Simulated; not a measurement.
# Na2B2F8, a composed functional: a self-consistent calculation at fixed positions

Program: an electronic-structure code (development build), plane waves with its own PAW datasets. The cell matches entry 9007507 of the Crystallography Open Database, at 0.974 times its volume per atom.

## Input

Lengths are in Å, energies in eV and positions fractional. Keys for the starting density, mixing and convergence are left out.

```yaml
crystal:
  lattice:
    - [3.388648, 3.1037, 0.0]
    - [3.388648, -3.1037, 0.0]
    - [0.0, 0.0, -6.732489]
  atoms:
    - { symbol: Na, position: [0.6552, 0.3448, 0.75] }
    - { symbol: Na, position: [0.3448, 0.6552, 0.25] }
    - { symbol: B, position: [0.1608, 0.8392, 0.75] }
    - { symbol: B, position: [0.8392, 0.1608, 0.25] }
    - { symbol: F, position: [0.292, 0.708, 0.9154] }
    - { symbol: F, position: [0.708, 0.292, 0.4154] }
    - { symbol: F, position: [0.708, 0.292, 0.0846] }
    - { symbol: F, position: [0.292, 0.708, 0.5846] }
    - { symbol: F, position: [0.1956, 0.1332, 0.75] }
    - { symbol: F, position: [0.8044, 0.8668, 0.25] }
    - { symbol: F, position: [0.1332, 0.1956, 0.25] }
    - { symbol: F, position: [0.8668, 0.8044, 0.75] }
kpoints:
  mp_grid: { grid: [4, 4, 3], shift: [0.5, 0.5, 0.5] }
magnetization:
  spin_polarized: false
scf:
  occupations: { method: fermi_dirac }
  lower_state_search: "off"
hamiltonian:
  pseudopotentials: { kind: paw }
  xc: { exchange: pbe, correlation: pbe }
basis:
  ecutwfc: 420
```

## Result

- Free energy: -9764.5544 eV per cell, -813.7129 eV per atom (its zero depends on the PAW datasets)
- Energy extrapolated to zero smearing: -9764.5544 eV per cell
- Valence electrons: 80
- k-points at the start of the run: 12
- Spin: not polarised

Electrons near each atom are the smooth valence density's integral over a sphere (radii in Å: Na 1.40, B 1.15, F 0.96). The spheres may overlap, only waves up to 11 Å⁻¹ are summed, and the values aren't ionic charges.

| Atom | Electrons |
|---|---|
| Na 1 | 8.29 |
| Na 2 | 8.29 |
| B 3 | 6.58 |
| B 4 | 6.58 |
| F 5 | 6.87 |
| F 6 | 6.87 |
| F 7 | 6.87 |
| F 8 | 6.87 |
| F 9 | 6.86 |
| F 10 | 6.86 |
| F 11 | 6.86 |
| F 12 | 6.86 |

Long-wave Fourier components of the smooth valence density, as its integral over the cell times exp(-iG·r), in electrons:

| h k l | d, Å | Re | Im |
|---|---|---|---|
| 0 1 0 | 4.577 | -0.47 | 0.00 |
| 1 0 0 | 4.577 | -0.47 | 0.00 |
| 0 1 1 | 3.785 | -4.82 | 0.00 |
| 0 1 -1 | 3.785 | 4.82 | 0.00 |
| 1 0 1 | 3.785 | 4.82 | 0.00 |
| 1 0 -1 | 3.785 | -4.82 | 0.00 |
| 1 1 0 | 3.389 | 28.6 | 0.00 |
| 0 0 2 | 3.366 | -28.2 | 0.00 |
| 1 -1 0 | 3.104 | -4.63 | 0.00 |
| 1 -1 1 | 2.819 | 16.5 | 0.00 |
| 1 -1 -1 | 2.819 | -16.5 | 0.00 |
| 0 1 2 | 2.712 | -6.85 | 0.00 |
| 0 1 -2 | 2.712 | -6.85 | 0.00 |
| 1 0 2 | 2.712 | -6.85 | 0.00 |

This state isn't known to be the ground state.
